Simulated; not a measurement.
# V2Cl2O2, PBE +U: a self-consistent calculation at fixed positions

Program: an electronic-structure code (development build), plane waves with its own PAW datasets. The cell is strained, with displaced atoms. It was generated, and needn't be a real material.

## Input

Lengths are in Å, energies in eV and positions fractional. Keys for the starting density, mixing and convergence are left out.

```yaml
crystal:
  lattice:
    - [3.771875, -0.055516, 0.011848]
    - [-0.048466, 3.300938, -0.023814]
    - [0.024792, -0.057082, 8.012276]
  atoms:
    - { symbol: V, position: [0.026103, 0.479448, 0.126371] }
    - { symbol: V, position: [0.487294, 0.980292, 0.894362] }
    - { symbol: Cl, position: [0.9803, 0.047292, 0.32737] }
    - { symbol: Cl, position: [0.471966, 0.511051, 0.688614] }
    - { symbol: O, position: [0.989099, 0.008111, 0.937091] }
    - { symbol: O, position: [0.526161, 0.475255, 0.055372] }
kpoints:
  mp_grid: { grid: [5, 6, 3], shift: [0.0, 0.5, 0.0] }
magnetization:
  spin_polarized: true
scf:
  occupations: { method: cold, width: 0.0463 }
hamiltonian:
  pseudopotentials: { kind: paw }
  xc: pbe
  hubbard:
    projectors: all-electron-ortho-atomic
    sites: [{ species: V, l: d, u_eff: 3.14 }]
basis:
  ecutwfc: 420
```

## Result

- Free energy: -9120.1065 eV per cell, -1520.0177 eV per atom (its zero depends on the PAW datasets)
- Energy extrapolated to zero smearing: -9120.1065 eV per cell
- Valence electrons: 52
- k-points at the start of the run: 45
- Spin: collinear
- Total spin moment of the cell: about 4.0 μB

Electrons near each atom are the smooth valence density's integral over a sphere (radii in Å: V 1.40, Cl 1.28, O 0.95). The spheres may overlap, only waves up to 11 Å⁻¹ are summed, and the values aren't ionic charges. The spin moments are the program's own, from other spheres that don't overlap.

| Atom | Electrons | Spin moment, μB |
|---|---|---|
| V 1 | 12.50 | 1.54 |
| V 2 | 12.74 | 1.47 |
| Cl 3 | 6.33 | -0.01 |
| Cl 4 | 6.32 | -0.01 |
| O 5 | 5.77 | -0.01 |
| O 6 | 5.78 | -0.01 |

Long-wave Fourier components of the smooth valence density, as its integral over the cell times exp(-iG·r), in electrons:

| h k l | d, Å | Re | Im |
|---|---|---|---|
| 0 0 1 | 8.011 | 23.2 | -0.57 |
| 0 0 2 | 4.006 | 3.62 | 0.67 |
| 1 0 0 | 3.771 | 0.00 | -1.36 |
| 1 0 1 | 3.419 | -0.57 | -16.2 |
| 1 0 -1 | 3.404 | -1.90 | 15.1 |
| 0 1 0 | 3.300 | -0.12 | -1.94 |
| 0 1 -1 | 3.066 | 3.20 | -8.20 |
| 0 1 1 | 3.036 | -2.27 | 7.34 |
| 1 0 2 | 2.754 | -2.90 | -4.18 |
| 1 0 -2 | 2.737 | -0.74 | 5.73 |
| 0 0 3 | 2.671 | 0.56 | 1.14 |
| 0 1 -2 | 2.565 | 3.38 | -23.7 |
| 0 1 2 | 2.529 | 0.83 | 23.2 |
| 1 -1 0 | 2.520 | -1.50 | 3.36 |

This state isn't known to be the ground state.
